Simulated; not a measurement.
# N3Ca3B, PBE: a self-consistent calculation at fixed positions

Program: an electronic-structure code (development build), plane waves with its own PAW datasets. The cell is a slab in vacuum. It was generated, and needn't be a real material.

## Input

Lengths are in Å, energies in eV and positions fractional. Keys for the starting density, mixing and convergence are left out.

```yaml
crystal:
  lattice:
    - [3.6274, 0.0, 0.0]
    - [-0.002947, -8.359407, 0.0]
    - [0.0, 0.0, 18.8166361]
  atoms:
    - { symbol: "N", position: [0.001467, 0.663853, 0.5473754] }
    - { symbol: "N", position: [0.006132, 0.333257, 0.54654338] }
    - { symbol: Ca, position: [0.50683, 0.722372, 0.45172793] }
    - { symbol: Ca, position: [0.505623, 0.280723, 0.45269428] }
    - { symbol: "N", position: [0.505091, 0.998093, 0.45184127] }
    - { symbol: Ca, position: [0.004388, 0.99974, 0.54697157] }
    - { symbol: B, position: [0.003218, 0.499571, 0.54827207] }
kpoints:
  mp_grid: { grid: [5, 2, 1], shift: [0.5, 0.5, 0.0] }
magnetization:
  spin_polarized: false
scf:
  occupations: { method: fermi_dirac }
  lower_state_search: "off"
hamiltonian:
  pseudopotentials: { kind: paw }
  xc: pbe
efield:
  axis: 3
  dipole_correction: true
basis:
  ecutwfc: 420
```

## Result

- Free energy: -6760.4141 eV per cell, -965.7734 eV per atom (its zero depends on the PAW datasets)
- Energy extrapolated to zero smearing: -6760.3387 eV per cell
- Valence electrons: 48
- k-points at the start of the run: 5
- Spin: not polarised

Electrons near each atom are the smooth valence density's integral over a sphere (radii in Å: N 1.02, Ca 1.40, B 1.15). The spheres may overlap, only waves up to 11 Å⁻¹ are summed, and the values aren't ionic charges.

| Atom | Electrons |
|---|---|
| N 1 | 4.92 |
| N 2 | 4.91 |
| Ca 3 | 8.50 |
| Ca 4 | 8.49 |
| N 5 | 4.58 |
| Ca 6 | 8.40 |
| B 7 | 4.06 |

Long-wave Fourier components of the smooth valence density, as its integral over the cell times exp(-iG·r), in electrons:

| h k l | d, Å | Re | Im |
|---|---|---|---|
| 0 0 1 | 18.817 | -45.2 | -0.61 |
| 0 0 2 | 9.408 | 37.4 | 0.98 |
| 0 1 0 | 8.359 | 2.97 | 0.05 |
| 0 1 1 | 7.639 | -2.79 | -0.51 |
| 0 1 -1 | 7.639 | -2.92 | 0.46 |
| 0 0 3 | 6.272 | -26.4 | -1.09 |
| 0 1 2 | 6.249 | 2.37 | 0.83 |
| 0 1 -2 | 6.249 | 2.60 | -0.91 |
| 0 1 3 | 5.017 | -1.70 | -0.92 |
| 0 1 -3 | 5.017 | -1.99 | 1.17 |
| 0 0 4 | 4.704 | 14.3 | 1.07 |
| 0 2 0 | 4.180 | -4.09 | 0.31 |
| 0 1 4 | 4.100 | 0.89 | 0.73 |
| 0 1 -4 | 4.100 | 1.16 | -1.15 |

This state isn't known to be the ground state.
